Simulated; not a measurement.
# Mn2S4K4, r2SCAN: a self-consistent calculation at fixed positions

Program: an electronic-structure code (development build), plane waves with its own PAW datasets. The cell is strained, with displaced atoms. It was generated, and needn't be a real material.

## Input

Lengths are in Å, energies in eV and positions fractional. Keys for the starting density, mixing and convergence are left out.

```yaml
crystal:
  lattice:
    - [-0.100814, -0.187691, 6.074387]
    - [6.93652, 0.026687, -0.1131]
    - [3.542991, 6.581666, -3.285657]
  atoms:
    - { symbol: Mn, position: [0.235484, 0.019442, 0.976246] }
    - { symbol: Mn, position: [0.743064, 0.01859, 0.993155] }
    - { symbol: S, position: [0.910953, 0.30341, 0.791027] }
    - { symbol: S, position: [0.123414, 0.701157, 0.22766] }
    - { symbol: S, position: [0.59121, 0.107441, 0.210414] }
    - { symbol: S, position: [0.426036, 0.875323, 0.814096] }
    - { symbol: K, position: [0.181103, 0.175083, 0.315986] }
    - { symbol: K, position: [0.839315, 0.807489, 0.707873] }
    - { symbol: K, position: [0.356172, 0.510526, 0.693633] }
    - { symbol: K, position: [0.626283, 0.526637, 0.271406] }
kpoints:
  mp_grid: { grid: [4, 3, 3], shift: [0.0, 0.0, 0.0] }
magnetization:
  spin_polarized: false
scf:
  occupations: { method: fermi_dirac, width: 0.0527 }
  lower_state_search: "off"
hamiltonian:
  pseudopotentials: { kind: paw }
  xc: r2scan
basis:
  ecutwfc: 500
```

## Result

- Free energy: -17606.6652 eV per cell, -1760.6665 eV per atom (its zero depends on the PAW datasets)
- Energy extrapolated to zero smearing: -17606.6077 eV per cell
- Valence electrons: 90
- k-points at the start of the run: 19
- Spin: not polarised

Electrons near each atom are the smooth valence density's integral over a sphere (radii in Å: Mn 1.40, S 1.32, K 1.40). The spheres may overlap, only waves up to 11 Å⁻¹ are summed, and the values aren't ionic charges.

| Atom | Electrons |
|---|---|
| Mn 1 | 14.29 |
| Mn 2 | 14.20 |
| S 3 | 5.35 |
| S 4 | 5.26 |
| S 5 | 5.27 |
| S 6 | 5.33 |
| K 7 | 7.84 |
| K 8 | 7.84 |
| K 9 | 7.86 |
| K 10 | 7.85 |

Long-wave Fourier components of the smooth valence density, as its integral over the cell times exp(-iG·r), in electrons:

| h k l | d, Å | Re | Im |
|---|---|---|---|
| 0 0 1 | 6.465 | 23.8 | 2.10 |
| 0 1 1 | 6.126 | 21.2 | -0.89 |
| 0 1 0 | 6.095 | 22.4 | -0.62 |
| 1 0 -1 | 5.622 | 0.80 | 0.09 |
| 1 0 0 | 5.367 | -2.91 | -1.33 |
| 1 -1 -1 | 4.640 | 3.23 | 0.44 |
| 1 1 0 | 4.492 | 0.84 | -0.75 |
| 1 -1 -2 | 3.863 | -7.93 | 0.77 |
| 1 1 -1 | 3.762 | 4.19 | -0.49 |
| 1 -1 0 | 3.683 | 7.51 | 1.41 |
| 0 1 2 | 3.671 | 33.3 | 2.57 |
| 0 1 -1 | 3.651 | 31.9 | -3.90 |
| 1 1 1 | 3.621 | -2.83 | -1.56 |
| 1 0 -2 | 3.618 | -2.48 | -2.20 |

This state isn't known to be the ground state.
